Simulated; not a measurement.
# H4O8S2, r2SCAN: a self-consistent calculation at fixed positions

Program: an electronic-structure code (development build), plane waves with its own PAW datasets. The cell is a slab in vacuum. It was generated, and needn't be a real material.

## Input

Lengths are in Å, energies in eV and positions fractional. Keys for the starting density, mixing and convergence are left out.

```yaml
crystal:
  lattice:
    - [4.633691, 0.0, 0.0]
    - [-2.003134, -8.061438, 0.0]
    - [0.0, 0.0, 20.414131]
  atoms:
    - { symbol: H, position: [0.168538, 0.659927, 0.47712158] }
    - { symbol: H, position: [0.840787, 0.937249, 0.53054723] }
    - { symbol: H, position: [0.493086, 0.407511, 0.47059145] }
    - { symbol: H, position: [0.815318, 0.133749, 0.41637824] }
    - { symbol: O, position: [0.955321, 0.686385, 0.42592159] }
    - { symbol: O, position: [0.113522, 0.903868, 0.55430508] }
    - { symbol: O, position: [0.714412, 0.382575, 0.52020485] }
    - { symbol: O, position: [0.08568, 0.259837, 0.58362176] }
    - { symbol: O, position: [0.315067, 0.678308, 0.51256558] }
    - { symbol: O, position: [0.638291, 0.936612, 0.51872326] }
    - { symbol: O, position: [0.350894, 0.391424, 0.43569791] }
    - { symbol: O, position: [0.025116, 0.141723, 0.42665992] }
    - { symbol: S, position: [0.361654, 0.826804, 0.56566964] }
    - { symbol: S, position: [0.842345, 0.336211, 0.57755185] }
kpoints:
  mp_grid: { grid: [4, 3, 1], shift: [0.0, 0.5, 0.0] }
magnetization:
  spin_polarized: false
scf:
  occupations: { method: cold, width: 0.0281 }
  lower_state_search: "off"
hamiltonian:
  pseudopotentials: { kind: paw }
  xc: r2scan
efield:
  axis: 3
  dipole_correction: true
basis:
  ecutwfc: 500
```

## Result

- Free energy: -6404.2880 eV per cell, -457.4491 eV per atom (its zero depends on the PAW datasets)
- Energy extrapolated to zero smearing: -6404.2864 eV per cell
- Valence electrons: 64
- k-points at the start of the run: 7
- Spin: not polarised

Electrons near each atom are the smooth valence density's integral over a sphere (radii in Å: H 0.66, O 0.95, S 1.32). The spheres may overlap, only waves up to 11 Å⁻¹ are summed, and the values aren't ionic charges.

| Atom | Electrons |
|---|---|
| H 1 | 1.03 |
| H 2 | 1.08 |
| H 3 | 1.11 |
| H 4 | 1.01 |
| O 5 | 5.17 |
| O 6 | 5.95 |
| O 7 | 5.97 |
| O 8 | 5.88 |
| O 9 | 5.96 |
| O 10 | 5.92 |
| O 11 | 5.49 |
| O 12 | 5.47 |
| S 13 | 7.49 |
| S 14 | 8.04 |

Long-wave Fourier components of the smooth valence density, as its integral over the cell times exp(-iG·r), in electrons:

| h k l | d, Å | Re | Im |
|---|---|---|---|
| 0 0 1 | 20.414 | -59.0 | 3.57 |
| 0 0 2 | 10.207 | 45.5 | -6.29 |
| 0 1 0 | 8.061 | -0.21 | -1.64 |
| 0 1 1 | 7.498 | 0.64 | 2.91 |
| 0 1 -1 | 7.498 | -0.31 | -1.64 |
| 0 0 3 | 6.805 | -27.3 | 7.73 |
| 0 1 2 | 6.326 | -0.38 | -2.36 |
| 0 1 -2 | 6.326 | 0.27 | 6.31 |
| 0 1 3 | 5.200 | -0.72 | 0.74 |
| 0 1 -3 | 5.200 | 0.77 | -11.1 |
| 0 0 4 | 5.104 | 9.25 | -8.09 |
| 1 0 0 | 4.497 | 8.83 | -4.71 |
| 1 -1 0 | 4.405 | -2.53 | 5.32 |
| 1 0 1 | 4.392 | -6.97 | 3.65 |

This state isn't known to be the ground state.
